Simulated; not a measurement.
# Rh2O6Sr2, PBE +U: a self-consistent calculation at fixed positions

Program: an electronic-structure code (development build), plane waves with its own PAW datasets. The cell is a known structure type with other elements put in, at an estimated volume. It was generated, and needn't be a real material.

## Input

Lengths are in Å, energies in eV and positions fractional. Keys for the starting density, mixing and convergence are left out.

```yaml
crystal:
  lattice:
    - [4.02466186, 0.0, 0.0]
    - [0.0, 4.02466186, 0.0]
    - [0.0, 0.0, 8.04932372]
  atoms:
    - { symbol: Rh, position: [0.0, 0.0, 0.0], spin: 5.0 }
    - { symbol: Rh, position: [0.0, 0.0, 0.5], spin: 5.0 }
    - { symbol: O, position: [0.5, 0.0, 0.0] }
    - { symbol: O, position: [0.5, 0.0, 0.5] }
    - { symbol: O, position: [0.0, 0.5, 0.0] }
    - { symbol: O, position: [0.0, 0.5, 0.5] }
    - { symbol: O, position: [0.0, 0.0, 0.25] }
    - { symbol: O, position: [0.0, 0.0, 0.75] }
    - { symbol: Sr, position: [0.5, 0.5, 0.25] }
    - { symbol: Sr, position: [0.5, 0.5, 0.75] }
kpoints:
  mp_grid: { grid: [5, 5, 3], shift: [0.5, 0.5, 0.0] }
magnetization:
  spin_polarized: true
scf:
  occupations: { method: fermi_dirac, width: 0.0214 }
hamiltonian:
  pseudopotentials: { kind: paw }
  xc: pbe
  hubbard:
    projectors: all-electron-ortho-atomic
    sites: [{ species: Rh, l: d, u_eff: 3.92 }]
basis:
  ecutwfc: 420
```

## Result

- Free energy: -23293.5845 eV per cell, -2329.3584 eV per atom (its zero depends on the PAW datasets)
- Energy extrapolated to zero smearing: -23293.5805 eV per cell
- Valence electrons: 90
- k-points at the start of the run: 38 (the crystal's symmetry wasn't imposed)
- Spin: collinear
- Total spin moment of the cell: about 2.0 μB

Electrons near each atom are the smooth valence density's integral over a sphere (radii in Å: Rh 1.40, O 0.95, Sr 1.40). The spheres may overlap, only waves up to 11 Å⁻¹ are summed, and the values aren't ionic charges. The spin moments are the program's own, from other spheres that don't overlap.

| Atom | Electrons | Spin moment, μB |
|---|---|---|
| Rh 1 | 16.66 | 0.37 |
| Rh 2 | 16.66 | 0.37 |
| O 3 | 5.64 | 0.17 |
| O 4 | 5.64 | 0.17 |
| O 5 | 5.64 | 0.17 |
| O 6 | 5.64 | 0.17 |
| O 7 | 5.64 | 0.16 |
| O 8 | 5.64 | 0.16 |
| Sr 9 | 7.99 | 0.01 |
| Sr 10 | 7.99 | 0.01 |

Long-wave Fourier components of the smooth valence density, as the integral over the cell of the density times exp(-iG·r), in electrons:

| h k l | d, Å | Re | Im |
|---|---|---|---|
| 0 0 2 | 4.025 | 23.3 | 0.00 |
| 0 1 0 | 4.025 | 23.4 | 0.00 |
| 1 0 0 | 4.025 | 23.4 | 0.00 |
| 0 1 2 | 2.846 | 20.0 | 0.00 |
| 0 1 -2 | 2.846 | 20.0 | 0.00 |
| 1 0 2 | 2.846 | 20.0 | 0.00 |
| 1 0 -2 | 2.846 | 20.0 | 0.00 |
| 1 1 0 | 2.846 | 20.1 | 0.00 |
| 1 -1 0 | 2.846 | 20.1 | 0.00 |
| 1 1 2 | 2.324 | -11.6 | 0.00 |
| 1 1 -2 | 2.324 | -11.6 | 0.00 |
| 1 -1 2 | 2.324 | -11.6 | 0.00 |
| 1 -1 -2 | 2.324 | -11.6 | 0.00 |
| 0 0 4 | 2.012 | 36.1 | 0.00 |

This state isn't known to be the ground state.
